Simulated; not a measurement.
# S4Mo2, PBE: a self-consistent calculation at fixed positions

Program: an electronic-structure code (development build), plane waves with its own PAW datasets. The cell is a crystal's, with a point defect. It was generated, and needn't be a real material.

## Input

Lengths are in Å, energies in eV and positions fractional. Keys for the starting density, mixing and convergence are left out.

```yaml
crystal:
  lattice:
    - [-0.006022, 3.367266, 0.061662]
    - [3.639427, -1.593289, 5.147566]
    - [2.934835, -0.102372, -5.270706]
  atoms:
    - { symbol: S, position: [0.374096, 0.72527, 0.025446] }
    - { symbol: S, position: [0.686332, 0.306551, 0.985952] }
    - { symbol: S, position: [0.092604, 0.218893, 0.452843] }
    - { symbol: S, position: [0.890962, 0.800313, 0.553874] }
    - { symbol: Mo, position: [0.248963, 0.503039, 0.295309] }
    - { symbol: Mo, position: [0.751464, 0.465557, 0.692496] }
kpoints:
  mp_grid: { grid: [6, 3, 4], shift: [0.0, 0.5, 0.5] }
magnetization:
  spin_polarized: false
scf:
  occupations: { method: fermi_dirac }
  lower_state_search: "off"
hamiltonian:
  pseudopotentials: { kind: paw }
  xc: pbe
basis:
  ecutwfc: 420
```

## Result

- Free energy: -13523.4454 eV per cell, -2253.9076 eV per atom (its zero depends on the PAW datasets)
- Energy extrapolated to zero smearing: -13523.3992 eV per cell
- Valence electrons: 52
- k-points at the start of the run: 36
- Spin: not polarised

Electrons near each atom are the smooth valence density's integral over a sphere (radii in Å: S 1.32, Mo 1.40). The spheres may overlap, only waves up to 11 Å⁻¹ are summed, and the values aren't ionic charges.

| Atom | Electrons |
|---|---|
| S 1 | 5.24 |
| S 2 | 5.49 |
| S 3 | 5.60 |
| S 4 | 5.27 |
| Mo 5 | 12.74 |
| Mo 6 | 12.79 |

Long-wave Fourier components of the smooth valence density, as its integral over the cell times exp(-iG·r), in electrons:

| h k l | d, Å | Re | Im |
|---|---|---|---|
| 0 1 0 | 5.696 | -22.8 | -2.14 |
| 0 0 1 | 5.430 | -6.78 | -0.42 |
| 0 1 -1 | 5.226 | 1.80 | 0.47 |
| 0 1 1 | 3.281 | 3.16 | 1.35 |
| 1 0 0 | 3.241 | 1.65 | 0.84 |
| 1 -1 0 | 3.215 | -1.48 | 1.05 |
| 0 2 -1 | 3.147 | -0.32 | -0.04 |
| 0 1 -2 | 3.012 | 8.80 | 0.35 |
| 1 0 -1 | 2.982 | 9.17 | -0.41 |
| 1 -1 1 | 2.896 | 9.11 | -0.80 |
| 0 2 0 | 2.848 | 5.68 | 4.09 |
| 0 0 2 | 2.715 | -3.19 | -1.28 |
| 1 -1 -1 | 2.652 | -18.7 | 1.31 |
| 1 1 -1 | 2.632 | -6.47 | -1.71 |

This state isn't known to be the ground state.
